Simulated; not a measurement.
# Cs2PtCl6, a composed functional: a self-consistent calculation at fixed positions

Program: an electronic-structure code (development build), plane waves with its own PAW datasets. The cell is a known structure type with other elements put in, at an estimated volume. It was generated, and needn't be a real material.

## Input

Lengths are in Å, energies in eV and positions fractional. Keys for the starting density, mixing and convergence are left out.

```yaml
crystal:
  lattice:
    - [0.0, 4.238962, 4.238962]
    - [4.238962, 0.0, 4.238962]
    - [4.238962, 4.238962, 0.0]
  atoms:
    - { symbol: Cs, position: [0.25, 0.25, 0.25] }
    - { symbol: Cs, position: [0.75, 0.75, 0.75] }
    - { symbol: Pt, position: [0.0, 0.0, 0.0] }
    - { symbol: Cl, position: [0.7621, 0.2379, 0.2379] }
    - { symbol: Cl, position: [0.2379, 0.7621, 0.2379] }
    - { symbol: Cl, position: [0.2379, 0.7621, 0.7621] }
    - { symbol: Cl, position: [0.7621, 0.2379, 0.7621] }
    - { symbol: Cl, position: [0.2379, 0.2379, 0.7621] }
    - { symbol: Cl, position: [0.7621, 0.7621, 0.2379] }
kpoints:
  mp_grid: { grid: [4, 4, 4], shift: [0.0, 0.0, 0.0] }
magnetization:
  spin_polarized: false
scf:
  occupations: { method: fermi_dirac }
  lower_state_search: "off"
hamiltonian:
  pseudopotentials: { kind: paw }
  xc: { exchange: r2scan, correlation: pbesol }
basis:
  ecutwfc: 500
```

## Result

- Free energy: -30461.4871 eV per cell, -3384.6097 eV per atom (its zero depends on the PAW datasets)
- Energy extrapolated to zero smearing: -30461.4871 eV per cell
- Valence electrons: 78
- k-points at the start of the run: 8
- Spin: not polarised

Electrons near each atom are the smooth valence density's integral over a sphere (radii in Å: Cs 1.40, Pt 1.40, Cl 1.28). The spheres may overlap, only waves up to 11 Å⁻¹ are summed, and the values aren't ionic charges.

| Atom | Electrons |
|---|---|
| Cs 1 | 6.94 |
| Cs 2 | 6.94 |
| Pt 3 | 19.40 |
| Cl 4 | 6.82 |
| Cl 5 | 6.82 |
| Cl 6 | 6.82 |
| Cl 7 | 6.82 |
| Cl 8 | 6.82 |
| Cl 9 | 6.82 |

Long-wave Fourier components of the smooth valence density, as its integral over the cell times exp(-iG·r), in electrons:

| h k l | d, Å | Re | Im |
|---|---|---|---|
| 0 0 1 | 4.895 | 17.0 | 0.00 |
| 0 1 0 | 4.895 | 17.0 | 0.00 |
| 1 0 0 | 4.895 | 17.0 | 0.00 |
| 1 1 1 | 4.895 | 17.0 | 0.00 |
| 0 1 1 | 4.239 | 13.3 | 0.00 |
| 1 0 1 | 4.239 | 13.3 | 0.00 |
| 1 1 0 | 4.239 | 13.3 | 0.00 |
| 1 2 1 | 2.997 | 9.65 | 0.00 |
| 2 1 1 | 2.997 | 9.65 | 0.00 |
| 0 1 -1 | 2.997 | 9.65 | 0.00 |
| 1 0 -1 | 2.997 | 9.65 | 0.00 |
| 1 1 2 | 2.997 | 9.65 | 0.00 |
| 1 -1 0 | 2.997 | 9.65 | 0.00 |
| 0 1 2 | 2.556 | 8.78 | 0.00 |

This state isn't known to be the ground state.
